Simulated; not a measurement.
# I2O4Sr2Bi2, r2SCAN: a self-consistent calculation at fixed positions

Program: an electronic-structure code (development build), plane waves with its own PAW datasets. The cell matches entry 1533335 of the Crystallography Open Database, at 0.978 times its volume per atom.

## Input

Lengths are in Å, energies in eV and positions fractional. Keys for the starting density, mixing and convergence are left out.

```yaml
crystal:
  lattice:
    - [5.82809, 0.0, 0.0]
    - [2.914045, -6.716252, 0.0]
    - [0.0, 0.0, -5.693114]
  atoms:
    - { symbol: I, position: [0.7445, 0.511, 0.75] }
    - { symbol: I, position: [0.2555, 0.489, 0.25] }
    - { symbol: O, position: [0.247, 0.0, 0.0] }
    - { symbol: O, position: [0.753, 0.0, 0.5] }
    - { symbol: O, position: [0.753, 0.0, 0.0] }
    - { symbol: O, position: [0.247, 0.0, 0.5] }
    - { symbol: Sr, position: [0.405, 0.19, 0.75] }
    - { symbol: Sr, position: [0.595, 0.81, 0.25] }
    - { symbol: Bi, position: [0.0739, 0.8522, 0.75] }
    - { symbol: Bi, position: [0.9261, 0.1478, 0.25] }
kpoints:
  mp_grid: { grid: [4, 3, 3], shift: [0.0, 0.5, 0.5] }
magnetization:
  spin_polarized: false
scf:
  occupations: { method: fermi_dirac }
  lower_state_search: "off"
hamiltonian:
  pseudopotentials: { kind: paw }
  xc: r2scan
basis:
  ecutwfc: 500
```

## Result

- Free energy: -49272.2119 eV per cell, -4927.2212 eV per atom (its zero depends on the PAW datasets)
- Energy extrapolated to zero smearing: -49272.2119 eV per cell
- Valence electrons: 108
- k-points at the start of the run: 14
- Spin: not polarised

Electrons near each atom are the smooth valence density's integral over a sphere (radii in Å: I 1.40, O 0.95, Sr 1.40, Bi 1.40). The spheres may overlap, only waves up to 11 Å⁻¹ are summed, and the values aren't ionic charges.

| Atom | Electrons |
|---|---|
| I 1 | 15.17 |
| I 2 | 15.17 |
| O 3 | 5.70 |
| O 4 | 5.70 |
| O 5 | 5.70 |
| O 6 | 5.70 |
| Sr 7 | 8.13 |
| Sr 8 | 8.13 |
| Bi 9 | 12.70 |
| Bi 10 | 12.70 |

Long-wave Fourier components of the smooth valence density, as its integral over the cell times exp(-iG·r), in electrons:

| h k l | d, Å | Re | Im |
|---|---|---|---|
| 0 1 0 | 6.716 | 14.2 | 0.00 |
| 1 0 0 | 5.346 | 8.06 | 0.00 |
| 1 1 0 | 5.346 | 8.06 | 0.00 |
| 0 1 1 | 4.343 | -6.53 | 0.00 |
| 0 1 -1 | 4.343 | 6.53 | 0.00 |
| 1 0 1 | 3.897 | -8.97 | 0.00 |
| 1 0 -1 | 3.897 | 8.97 | 0.00 |
| 1 1 1 | 3.897 | 8.97 | 0.00 |
| 1 1 -1 | 3.897 | -8.97 | 0.00 |
| 1 2 0 | 3.551 | 8.19 | 0.00 |
| 1 -1 0 | 3.551 | 8.19 | 0.00 |
| 0 2 0 | 3.358 | 28.7 | 0.00 |
| 1 2 1 | 3.013 | -45.0 | 0.00 |
| 1 2 -1 | 3.013 | 45.0 | 0.00 |

This state isn't known to be the ground state.
